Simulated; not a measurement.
# Tl4Ca2O8, PBE: a self-consistent calculation at fixed positions

Program: an electronic-structure code (development build), plane waves with its own PAW datasets. The cell matches entry 1000379 of the Crystallography Open Database, at 1.008 times its volume per atom.

## Input

Lengths are in Å, energies in eV and positions fractional. Keys for the starting density, mixing and convergence are left out.

```yaml
crystal:
  lattice:
    - [3.334784, 0.0, 0.0]
    - [1.667392, -5.526386, 0.0]
    - [0.0, 0.0, -10.508255]
  atoms:
    - { symbol: Tl, position: [0.3652, 0.2696, 0.9275] }
    - { symbol: Tl, position: [0.6348, 0.7304, 0.4275] }
    - { symbol: Tl, position: [0.6348, 0.7304, 0.0725] }
    - { symbol: Tl, position: [0.3652, 0.2696, 0.5725] }
    - { symbol: Ca, position: [0.1076, 0.7848, 0.75] }
    - { symbol: Ca, position: [0.8924, 0.2152, 0.25] }
    - { symbol: O, position: [0.287, 0.426, 0.372] }
    - { symbol: O, position: [0.713, 0.574, 0.872] }
    - { symbol: O, position: [0.713, 0.574, 0.628] }
    - { symbol: O, position: [0.287, 0.426, 0.128] }
    - { symbol: O, position: [0.0, 0.0, 0.0] }
    - { symbol: O, position: [0.0, 0.0, 0.5] }
    - { symbol: O, position: [0.461, 0.078, 0.75] }
    - { symbol: O, position: [0.539, 0.922, 0.25] }
kpoints:
  mp_grid: { grid: [6, 3, 2], shift: [0.0, 0.5, 0.5] }
magnetization:
  spin_polarized: false
scf:
  occupations: { method: fermi_dirac }
  lower_state_search: "off"
hamiltonian:
  pseudopotentials: { kind: paw }
  xc: pbe
basis:
  ecutwfc: 420
```

## Result

- Free energy: -53947.8229 eV per cell, -3853.4159 eV per atom (its zero depends on the PAW datasets)
- Energy extrapolated to zero smearing: -53947.8207 eV per cell
- Valence electrons: 120
- k-points at the start of the run: 10
- Spin: not polarised

Electrons near each atom are the smooth valence density's integral over a sphere (radii in Å: Tl 1.40, Ca 1.40, O 0.95). The spheres may overlap, only waves up to 11 Å⁻¹ are summed, and the values aren't ionic charges.

| Atom | Electrons |
|---|---|
| Tl 1 | 11.28 |
| Tl 2 | 11.28 |
| Tl 3 | 11.28 |
| Tl 4 | 11.28 |
| Ca 5 | 8.61 |
| Ca 6 | 8.61 |
| O 7 | 5.56 |
| O 8 | 5.56 |
| O 9 | 5.56 |
| O 10 | 5.56 |
| O 11 | 5.57 |
| O 12 | 5.57 |
| O 13 | 5.65 |
| O 14 | 5.65 |

Long-wave Fourier components of the smooth valence density, as its integral over the cell times exp(-iG·r), in electrons:

| h k l | d, Å | Re | Im |
|---|---|---|---|
| 0 1 0 | 5.526 | -0.54 | 0.00 |
| 0 0 2 | 5.254 | 8.29 | 0.00 |
| 0 1 1 | 4.891 | 0.28 | 0.00 |
| 0 1 -1 | 4.891 | -0.28 | 0.00 |
| 0 1 2 | 3.808 | -3.67 | 0.00 |
| 0 1 -2 | 3.808 | -3.67 | 0.00 |
| 1 0 0 | 3.193 | -14.1 | 0.00 |
| 1 1 0 | 3.193 | -14.1 | 0.00 |
| 1 0 1 | 3.055 | 5.82 | 0.00 |
| 1 0 -1 | 3.055 | -5.82 | 0.00 |
| 1 1 1 | 3.055 | -5.82 | 0.00 |
| 1 1 -1 | 3.055 | 5.82 | 0.00 |
| 0 1 3 | 2.958 | 27.7 | 0.00 |
| 0 1 -3 | 2.958 | -27.7 | 0.00 |

This state isn't known to be the ground state.
